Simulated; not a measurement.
# BaH2S2, PBEsol: a self-consistent calculation at fixed positions

Program: an electronic-structure code (development build), plane waves with its own PAW datasets. The system is an isolated atom, molecule or cluster in a periodic box.

## Input

Lengths are in Å, energies in eV and positions fractional. Keys for the starting density, mixing and convergence are left out.

```yaml
crystal:
  lattice:
    - [14.776647, 0.0, 0.0]
    - [0.0, 14.776647, 0.0]
    - [0.0, 0.0, 14.776647]
  atoms:
    - { symbol: Ba, position: [0.5, 0.5, 0.5] }
    - { symbol: H, position: [0.587550252, 0.587550252, 0.587550252] }
    - { symbol: H, position: [0.587550252, 0.412449748, 0.412449748] }
    - { symbol: S, position: [0.385132183, 0.614867817, 0.385132183] }
    - { symbol: S, position: [0.385132183, 0.385132183, 0.614867817] }
kpoints:
  mp_grid: { grid: [1, 1, 1], shift: [0.0, 0.0, 0.0] }
magnetization:
  spin_polarized: false
scf:
  occupations: { method: gaussian, width: 0.0861 }
  lower_state_search: "off"
hamiltonian:
  pseudopotentials: { kind: paw }
  xc: pbesol
basis:
  ecutwfc: 420
```

## Result

- Free energy: -7656.2929 eV per cell, -1531.2586 eV per atom (its zero depends on the PAW datasets)
- Energy extrapolated to zero smearing: -7656.2311 eV per cell
- Valence electrons: 24
- k-points at the start of the run: 1
- Spin: not polarised

Electrons near each atom are the smooth valence density's integral over a sphere (radii in Å: Ba 1.40, H 0.66, S 1.32). The spheres may overlap, only waves up to 11 Å⁻¹ are summed, and the values aren't ionic charges.

| Atom | Electrons |
|---|---|
| Ba 1 | 7.40 |
| H 2 | 0.54 |
| H 3 | 0.54 |
| S 4 | 4.89 |
| S 5 | 4.89 |

Long-wave Fourier components of the smooth valence density, as its integral over the cell times exp(-iG·r), in electrons:

| h k l | d, Å | Re | Im |
|---|---|---|---|
| 0 0 1 | 14.777 | -19.8 | 0.00 |
| 0 1 0 | 14.777 | -19.8 | 0.00 |
| 1 0 0 | 14.777 | -19.8 | -6.76 |
| 0 1 1 | 10.449 | 21.0 | 0.00 |
| 0 1 -1 | 10.449 | 12.1 | 0.00 |
| 1 0 1 | 10.449 | 16.6 | 4.77 |
| 1 0 -1 | 10.449 | 16.6 | 4.77 |
| 1 1 0 | 10.449 | 16.6 | 4.77 |
| 1 -1 0 | 10.449 | 16.6 | 4.77 |
| 1 1 1 | 8.531 | -17.3 | -6.86 |
| 1 1 -1 | 8.531 | -11.0 | 0.17 |
| 1 -1 1 | 8.531 | -11.0 | 0.17 |
| 1 -1 -1 | 8.531 | -17.3 | -6.86 |
| 0 0 2 | 7.388 | 10.1 | 0.00 |

This state isn't known to be the ground state.
